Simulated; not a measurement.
# Ti4Zr6Ga6, PBE: a self-consistent calculation at fixed positions

Program: an electronic-structure code (development build), plane waves with its own PAW datasets. The cell is strained, with displaced atoms. It was generated, and needn't be a real material.

## Input

Lengths are in Å, energies in eV and positions fractional. Keys for the starting density, mixing and convergence are left out.

```yaml
crystal:
  lattice:
    - [7.998197, 0.008088, 0.078369]
    - [-3.992094, 6.867019, -0.108815]
    - [0.054505, -0.05592, 5.44825]
  atoms:
    - { symbol: Ti, position: [0.336501, 0.663195, 0.002403] }
    - { symbol: Ti, position: [0.669727, 0.326735, 0.498789] }
    - { symbol: Ti, position: [0.669023, 0.337763, 0.00226] }
    - { symbol: Ti, position: [0.332567, 0.661107, 0.508399] }
    - { symbol: Zr, position: [0.239765, 0.998236, 0.247969] }
    - { symbol: Zr, position: [0.241991, 0.236879, 0.741757] }
    - { symbol: Zr, position: [0.996452, 0.23931, 0.256653] }
    - { symbol: Zr, position: [0.771585, 0.012171, 0.745755] }
    - { symbol: Zr, position: [0.760028, 0.761966, 0.247396] }
    - { symbol: Zr, position: [0.995062, 0.752645, 0.759445] }
    - { symbol: Ga, position: [0.605309, 0.990754, 0.252659] }
    - { symbol: Ga, position: [0.612094, 0.612539, 0.74895] }
    - { symbol: Ga, position: [0.996316, 0.607498, 0.248393] }
    - { symbol: Ga, position: [0.387423, 0.990705, 0.759495] }
    - { symbol: Ga, position: [0.397635, 0.398066, 0.246617] }
    - { symbol: Ga, position: [0.00096, 0.384363, 0.74792] }
kpoints:
  mp_grid: { grid: [3, 3, 4], shift: [0.0, 0.0, 0.0] }
magnetization:
  spin_polarized: false
scf:
  occupations: { method: fermi_dirac }
  lower_state_search: "off"
hamiltonian:
  pseudopotentials: { kind: paw }
  xc: pbe
basis:
  ecutwfc: 420
```

## Result

- Free energy: -57807.8036 eV per cell, -3612.9877 eV per atom (its zero depends on the PAW datasets)
- Energy extrapolated to zero smearing: -57807.5254 eV per cell
- Valence electrons: 198
- k-points at the start of the run: 19
- Spin: not polarised

Electrons near each atom are the smooth valence density's integral over a sphere (radii in Å: Ti 1.40, Zr 1.40, Ga 1.40). The spheres may overlap, only waves up to 11 Å⁻¹ are summed, and the values aren't ionic charges.

| Atom | Electrons |
|---|---|
| Ti 1 | 10.83 |
| Ti 2 | 10.80 |
| Ti 3 | 10.81 |
| Ti 4 | 10.82 |
| Zr 5 | 9.98 |
| Zr 6 | 9.99 |
| Zr 7 | 9.99 |
| Zr 8 | 10.04 |
| Zr 9 | 10.02 |
| Zr 10 | 10.00 |
| Ga 11 | 12.36 |
| Ga 12 | 12.34 |
| Ga 13 | 12.35 |
| Ga 14 | 12.33 |
| Ga 15 | 12.34 |
| Ga 16 | 12.42 |

Long-wave Fourier components of the smooth valence density, as its integral over the cell times exp(-iG·r), in electrons:

| h k l | d, Å | Re | Im |
|---|---|---|---|
| 1 0 0 | 6.919 | -10.8 | 1.10 |
| 1 -1 0 | 6.905 | -11.2 | 1.48 |
| 0 1 0 | 6.870 | -12.0 | 0.54 |
| 0 0 1 | 5.447 | 0.34 | 0.12 |
| 1 -1 1 | 4.334 | -0.48 | -2.36 |
| 0 1 -1 | 4.311 | -0.96 | 1.51 |
| 1 0 1 | 4.294 | 0.32 | 0.77 |
| 1 0 -1 | 4.265 | -1.59 | -1.52 |
| 0 1 1 | 4.226 | 0.43 | 2.12 |
| 1 -1 -1 | 4.220 | 0.83 | -1.87 |
| 2 -1 0 | 3.998 | -6.47 | -0.35 |
| 1 1 0 | 3.978 | -4.95 | -2.06 |
| 1 -2 0 | 3.970 | -7.74 | -0.53 |
| 2 0 0 | 3.459 | -2.13 | 2.56 |

This state isn't known to be the ground state.
